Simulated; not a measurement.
# O6WZnSr2, PBEsol: a self-consistent calculation at fixed positions

Program: an electronic-structure code (development build), plane waves with its own PAW datasets. The cell is a crystal's, with a point defect. It was generated, and needn't be a real material.

## Input

Lengths are in Å, energies in eV and positions fractional. Keys for the starting density, mixing and convergence are left out.

```yaml
crystal:
  lattice:
    - [0.053151, 3.976828, 4.101759]
    - [4.043726, 0.067398, 4.087511]
    - [4.040478, 3.959333, 0.070646]
  atoms:
    - { symbol: O, position: [0.496999, 0.500624, 0.50533] }
    - { symbol: W, position: [0.991738, 0.993675, 0.007988] }
    - { symbol: O, position: [0.724257, 0.284836, 0.268468] }
    - { symbol: Zn, position: [0.274255, 0.723168, 0.275599] }
    - { symbol: O, position: [0.269654, 0.725465, 0.730328] }
    - { symbol: O, position: [0.724482, 0.271731, 0.724951] }
    - { symbol: O, position: [0.278316, 0.268223, 0.734091] }
    - { symbol: O, position: [0.730676, 0.728862, 0.262675] }
    - { symbol: Sr, position: [0.24971, 0.252379, 0.252116] }
    - { symbol: Sr, position: [0.755723, 0.746965, 0.74829] }
kpoints:
  mp_grid: { grid: [4, 4, 4], shift: [0.0, 0.0, 0.5] }
magnetization:
  spin_polarized: true
scf:
  occupations: { method: fermi_dirac, width: 0.0928 }
hamiltonian:
  pseudopotentials: { kind: paw }
  xc: pbesol
total_charge: 2
basis:
  ecutwfc: 420
```

## Result

- Free energy: -23898.9654 eV per cell, -2389.8965 eV per atom (its zero depends on the PAW datasets)
- Energy extrapolated to zero smearing: -23898.9243 eV per cell
- Valence electrons: 80
- k-points at the start of the run: 32
- Spin: collinear
- Total spin moment of the cell: about 0.9 μB

Electrons near each atom are the smooth valence density's integral over a sphere (radii in Å: O 0.95, W 1.40, Zn 1.40, Sr 1.40). The spheres may overlap, only waves up to 11 Å⁻¹ are summed, and the values aren't ionic charges. The spin moments are the program's own, from other spheres that don't overlap.

| Atom | Electrons | Spin moment, μB |
|---|---|---|
| O 1 | 5.36 | 0.42 |
| W 2 | 12.14 | 0.09 |
| O 3 | 5.42 | 0.04 |
| Zn 4 | 12.08 | 0.01 |
| O 5 | 5.42 | 0.04 |
| O 6 | 5.40 | 0.01 |
| O 7 | 5.40 | 0.06 |
| O 8 | 5.44 | 0.03 |
| Sr 9 | 7.96 | 0.00 |
| Sr 10 | 7.96 | 0.00 |

Long-wave Fourier components of the smooth valence density, as its integral over the cell times exp(-iG·r), in electrons:

| h k l | d, Å | Re | Im |
|---|---|---|---|
| 1 1 1 | 4.695 | -0.78 | -4.19 |
| 1 0 0 | 4.613 | -0.08 | -4.24 |
| 0 1 0 | 4.590 | -0.82 | 5.09 |
| 0 0 1 | 4.587 | 0.28 | -5.00 |
| 1 1 0 | 4.058 | 16.6 | 1.46 |
| 0 1 1 | 4.015 | 16.7 | 0.37 |
| 1 0 1 | 3.933 | 8.02 | 1.42 |
| 1 2 1 | 2.874 | 15.9 | 1.08 |
| 2 1 1 | 2.855 | 7.91 | 1.59 |
| 1 0 -1 | 2.835 | 15.3 | 1.04 |
| 1 1 2 | 2.827 | 7.67 | 0.59 |
| 0 1 -1 | 2.795 | 7.32 | -0.87 |
| 1 -1 0 | 2.793 | 7.61 | 0.51 |
| 2 2 1 | 2.465 | 2.03 | -3.12 |

This state isn't known to be the ground state.
